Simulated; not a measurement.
# TlNb3, PBE: a self-consistent calculation at fixed positions

Program: an electronic-structure code (development build), plane waves with its own PAW datasets. The cell is a known structure type with other elements put in, at an estimated volume. It was generated, and needn't be a real material.

## Input

Lengths are in Å, energies in eV and positions fractional. Keys for the starting density, mixing and convergence are left out.

```yaml
crystal:
  lattice:
    - [4.300169, 0.0, 0.0]
    - [0.0, 4.300169, 0.0]
    - [0.0, 0.0, 4.300169]
  atoms:
    - { symbol: Tl, position: [0.0, 0.0, 0.0] }
    - { symbol: Nb, position: [0.0, 0.5, 0.5] }
    - { symbol: Nb, position: [0.5, 0.0, 0.5] }
    - { symbol: Nb, position: [0.5, 0.5, 0.0] }
kpoints:
  mp_grid: { grid: [4, 4, 4], shift: [0.5, 0.5, 0.5] }
magnetization:
  spin_polarized: false
scf:
  occupations: { method: fermi_dirac }
  lower_state_search: "off"
hamiltonian:
  pseudopotentials: { kind: paw }
  xc: pbe
basis:
  ecutwfc: 420
```

## Result

- Free energy: -25100.0254 eV per cell, -6275.0063 eV per atom (its zero depends on the PAW datasets)
- Energy extrapolated to zero smearing: -25099.9320 eV per cell
- Valence electrons: 52
- k-points at the start of the run: 4
- Spin: not polarised

Electrons near each atom are the smooth valence density's integral over a sphere (radii in Å: Tl 1.40, Nb 1.40). The spheres may overlap, only waves up to 11 Å⁻¹ are summed, and the values aren't ionic charges.

| Atom | Electrons |
|---|---|
| Tl 1 | 11.59 |
| Nb 2 | 11.27 |
| Nb 3 | 11.27 |
| Nb 4 | 11.27 |

Long-wave Fourier components of the smooth valence density, as the integral over the cell of the density times exp(-iG·r), in electrons:

| h k l | d, Å | Re | Im |
|---|---|---|---|
| 0 0 1 | 4.300 | 0.04 | 0.00 |
| 0 1 0 | 4.300 | 0.04 | 0.00 |
| 1 0 0 | 4.300 | 0.04 | 0.00 |
| 0 1 1 | 3.041 | 0.19 | 0.00 |
| 0 1 -1 | 3.041 | 0.19 | 0.00 |
| 1 0 1 | 3.041 | 0.19 | 0.00 |
| 1 0 -1 | 3.041 | 0.19 | 0.00 |
| 1 1 0 | 3.041 | 0.19 | 0.00 |
| 1 -1 0 | 3.041 | 0.19 | 0.00 |
| 1 1 1 | 2.483 | 21.3 | 0.00 |
| 1 1 -1 | 2.483 | 21.3 | 0.00 |
| 1 -1 1 | 2.483 | 21.3 | 0.00 |
| 1 -1 -1 | 2.483 | 21.3 | 0.00 |
| 0 0 2 | 2.150 | 16.9 | 0.00 |

This state isn't known to be the ground state.
